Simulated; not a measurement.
# Sr4Pd3In2, a composed functional: a self-consistent calculation at fixed positions

Program: an electronic-structure code (development build), plane waves with its own PAW datasets. The cell is a crystal's, with a point defect. It was generated, and needn't be a real material.

## Input

Lengths are in Å, energies in eV and positions fractional. Keys for the starting density, mixing and convergence are left out.

```yaml
crystal:
  lattice:
    - [0.003137, 5.792904, -0.13692]
    - [5.2782, -2.893726, 0.124962]
    - [1.890984, 0.184119, -8.118326]
  atoms:
    - { symbol: Sr, position: [0.461645, 0.682941, 0.640423] }
    - { symbol: Sr, position: [0.788666, 0.280853, 0.856548] }
    - { symbol: Sr, position: [0.503195, 0.294042, 0.354102] }
    - { symbol: Sr, position: [0.196, 0.691627, 0.146709] }
    - { symbol: Pd, position: [0.991548, 0.717256, 0.50781] }
    - { symbol: Pd, position: [0.717565, 0.732724, 0.996861] }
    - { symbol: Pd, position: [0.989704, 0.265623, 0.487435] }
    - { symbol: In, position: [0.163073, 0.015882, 0.758959] }
    - { symbol: In, position: [0.878614, 0.000316, 0.255034] }
kpoints:
  mp_grid: { grid: [4, 4, 3], shift: [0.0, 0.5, 0.5] }
magnetization:
  spin_polarized: false
scf:
  occupations: { method: methfessel_paxton, width: 0.0796 }
  lower_state_search: "off"
hamiltonian:
  pseudopotentials: { kind: paw }
  xc: { exchange: slater, correlation: lda }
basis:
  ecutwfc: 420
```

## Result

- Free energy: -45230.1966 eV per cell, -5025.5774 eV per atom (its zero depends on the PAW datasets)
- Energy extrapolated to zero smearing: -45230.1962 eV per cell
- Valence electrons: 120
- k-points at the start of the run: 24
- Spin: not polarised

Electrons near each atom are the smooth valence density's integral over a sphere (radii in Å: Sr 1.40, Pd 1.40, In 1.40). The spheres may overlap, only waves up to 11 Å⁻¹ are summed, and the values aren't ionic charges.

| Atom | Electrons |
|---|---|
| Sr 1 | 8.07 |
| Sr 2 | 8.05 |
| Sr 3 | 8.07 |
| Sr 4 | 8.06 |
| Pd 5 | 17.26 |
| Pd 6 | 17.24 |
| Pd 7 | 17.30 |
| In 8 | 11.52 |
| In 9 | 11.57 |

Long-wave Fourier components of the smooth valence density, as its integral over the cell times exp(-iG·r), in electrons:

| h k l | d, Å | Re | Im |
|---|---|---|---|
| 0 0 1 | 8.132 | -16.8 | -0.46 |
| 0 1 0 | 5.155 | 5.74 | 13.4 |
| 1 -1 0 | 5.067 | 13.2 | 0.98 |
| 1 0 0 | 5.027 | 30.6 | 13.8 |
| 0 1 1 | 4.855 | 2.96 | 15.2 |
| 1 0 1 | 4.585 | -15.5 | 10.5 |
| 1 -1 -1 | 4.434 | 3.19 | 2.02 |
| 1 -1 1 | 4.178 | 15.9 | -0.26 |
| 0 0 2 | 4.066 | 17.4 | 3.04 |
| 1 0 -1 | 4.022 | -27.3 | 15.2 |
| 0 1 -1 | 3.981 | 4.40 | 13.7 |
| 0 1 2 | 3.593 | 2.35 | 17.4 |
| 1 0 2 | 3.414 | 2.69 | 16.7 |
| 1 -1 -2 | 3.279 | -6.91 | 0.56 |

This state isn't known to be the ground state.
